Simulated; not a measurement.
# CeB6, r2SCAN: a self-consistent calculation at fixed positions

Program: an electronic-structure code (development build), plane waves with its own PAW datasets. The cell matches entry 2102953 of the Crystallography Open Database, at 1.026 times its volume per atom.

## Input

Lengths are in Å, energies in eV and positions fractional. Keys for the starting density, mixing and convergence are left out.

```yaml
crystal:
  lattice:
    - [4.18098158, 0.0, 0.0]
    - [0.0, 4.18098158, 0.0]
    - [0.0, 0.0, 4.18098158]
  atoms:
    - { symbol: Ce, position: [0.5, 0.5, 0.5] }
    - { symbol: B, position: [0.0, 0.0, 0.3009] }
    - { symbol: B, position: [0.0, 0.0, 0.6991] }
    - { symbol: B, position: [0.3009, 0.0, 0.0] }
    - { symbol: B, position: [0.6991, 0.0, 0.0] }
    - { symbol: B, position: [0.0, 0.3009, 0.0] }
    - { symbol: B, position: [0.0, 0.6991, 0.0] }
kpoints:
  mp_grid: { grid: [4, 4, 4], shift: [0.0, 0.0, 0.0] }
magnetization:
  spin_polarized: false
scf:
  occupations: { method: gaussian, width: 0.047 }
  lower_state_search: standard
hamiltonian:
  pseudopotentials: { kind: paw }
  xc: r2scan
basis:
  ecutwfc: 500
```

## Result

- Free energy: -7532.8260 eV per cell, -1076.1180 eV per atom (its zero depends on the PAW datasets)
- Energy extrapolated to zero smearing: -7532.8240 eV per cell
- Valence electrons: 30
- k-points at the start of the run: 10
- Spin: not polarised

Electrons near each atom are the smooth valence density's integral over a sphere (radii in Å: Ce 1.40, B 1.15). The spheres may overlap, only waves up to 11 Å⁻¹ are summed, and the values aren't ionic charges.

| Atom | Electrons |
|---|---|
| Ce 1 | 9.22 |
| B 2 | 3.53 |
| B 3 | 3.53 |
| B 4 | 3.53 |
| B 5 | 3.53 |
| B 6 | 3.53 |
| B 7 | 3.53 |

Long-wave Fourier components of the smooth valence density, as its integral over the cell times exp(-iG·r), in electrons:

| h k l | d, Å | Re | Im |
|---|---|---|---|
| 0 0 1 | 4.181 | -0.08 | 0.00 |
| 0 1 0 | 4.181 | -0.08 | 0.00 |
| 1 0 0 | 4.181 | -0.08 | 0.00 |
| 0 1 1 | 2.956 | 5.39 | 0.00 |
| 0 1 -1 | 2.956 | 5.39 | 0.00 |
| 1 0 1 | 2.956 | 5.39 | 0.00 |
| 1 0 -1 | 2.956 | 5.39 | 0.00 |
| 1 1 0 | 2.956 | 5.39 | 0.00 |
| 1 -1 0 | 2.956 | 5.39 | 0.00 |
| 1 1 1 | 2.414 | -4.75 | 0.00 |
| 1 1 -1 | 2.414 | -4.75 | 0.00 |
| 1 -1 1 | 2.414 | -4.75 | 0.00 |
| 1 -1 -1 | 2.414 | -4.75 | 0.00 |
| 0 0 2 | 2.091 | 3.36 | 0.00 |

This state isn't known to be the ground state.
